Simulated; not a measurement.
# K2Nb2O6, PBE +U: a self-consistent calculation at fixed positions

Program: an electronic-structure code (development build), plane waves with its own PAW datasets. The cell matches entry 4119149 of the Crystallography Open Database, at 1.028 times its volume per atom.

## Input

Lengths are in Å, energies in eV and positions fractional. Keys for the starting density, mixing and convergence are left out.

```yaml
crystal:
  lattice:
    - [4.079633, 0.0, 4.057523]
    - [0.0, 4.028692, 0.0]
    - [4.093963, 0.0, -4.057523]
  atoms:
    - { symbol: K, position: [0.39915, 0.0, 0.50085] }
    - { symbol: K, position: [0.89915, 0.0, 0.00085] }
    - { symbol: Nb, position: [0.39815, 0.5, 0.01785] }
    - { symbol: Nb, position: [0.89815, 0.5, 0.51785] }
    - { symbol: O, position: [0.38315, 0.0, 0.99015] }
    - { symbol: O, position: [0.88315, 0.0, 0.49015] }
    - { symbol: O, position: [0.13905, 0.5, 0.24305] }
    - { symbol: O, position: [0.63905, 0.5, 0.74305] }
    - { symbol: O, position: [0.13695, 0.5, 0.73995] }
    - { symbol: O, position: [0.63695, 0.5, 0.23995] }
kpoints:
  mp_grid: { grid: [3, 5, 3], shift: [0.5, 0.0, 0.5] }
magnetization:
  spin_polarized: true
scf:
  occupations: { method: fermi_dirac }
hamiltonian:
  pseudopotentials: { kind: paw }
  xc: pbe
  hubbard:
    projectors: all-electron-ortho-atomic
    sites:
      - { species: Nb, l: d, u_eff: 1.48 }
      - { species: O, l: p, u_eff: 0.0 }
    v: [{ species: [Nb, O], l: [d, p], v: 0.33, r_cut: 2.262 }]
basis:
  ecutwfc: 420
```

## Result

- Free energy: -15593.0818 eV per cell, -1559.3082 eV per atom (its zero depends on the PAW datasets)
- Energy extrapolated to zero smearing: -15593.0818 eV per cell
- Valence electrons: 80
- k-points at the start of the run: 15
- Spin: collinear, with every site's spin moment under 0.01 μB

Electrons near each atom are the smooth valence density's integral over a sphere (radii in Å: K 1.40, Nb 1.40, O 0.95). The spheres may overlap, only waves up to 11 Å⁻¹ are summed, and the values aren't ionic charges.

| Atom | Electrons |
|---|---|
| K 1 | 7.91 |
| K 2 | 7.91 |
| Nb 3 | 11.82 |
| Nb 4 | 11.82 |
| O 5 | 5.73 |
| O 6 | 5.73 |
| O 7 | 5.72 |
| O 8 | 5.72 |
| O 9 | 5.74 |
| O 10 | 5.74 |

Long-wave Fourier components of the smooth valence density, as the integral over the cell of the density times exp(-iG·r), in electrons:

| h k l | d, Å | Re | Im |
|---|---|---|---|
| 1 0 1 | 4.087 | -12.1 | -8.36 |
| 1 0 -1 | 4.058 | -10.5 | -10.6 |
| 0 1 0 | 4.029 | -14.7 | 0.00 |
| 0 0 2 | 2.882 | 13.3 | -3.83 |
| 2 0 0 | 2.877 | 4.60 | 12.7 |
| 1 1 1 | 2.869 | 12.8 | 5.46 |
| 1 -1 1 | 2.869 | 12.8 | 5.46 |
| 1 1 -1 | 2.859 | 10.0 | 8.82 |
| 1 -1 -1 | 2.859 | 10.0 | 8.82 |
| 0 1 2 | 2.344 | 20.1 | 4.66 |
| 0 1 -2 | 2.344 | 20.1 | -4.66 |
| 2 1 0 | 2.341 | 2.60 | 19.8 |
| 2 -1 0 | 2.341 | 2.60 | 19.8 |
| 2 0 2 | 2.043 | 6.20 | 31.3 |

This state isn't known to be the ground state.
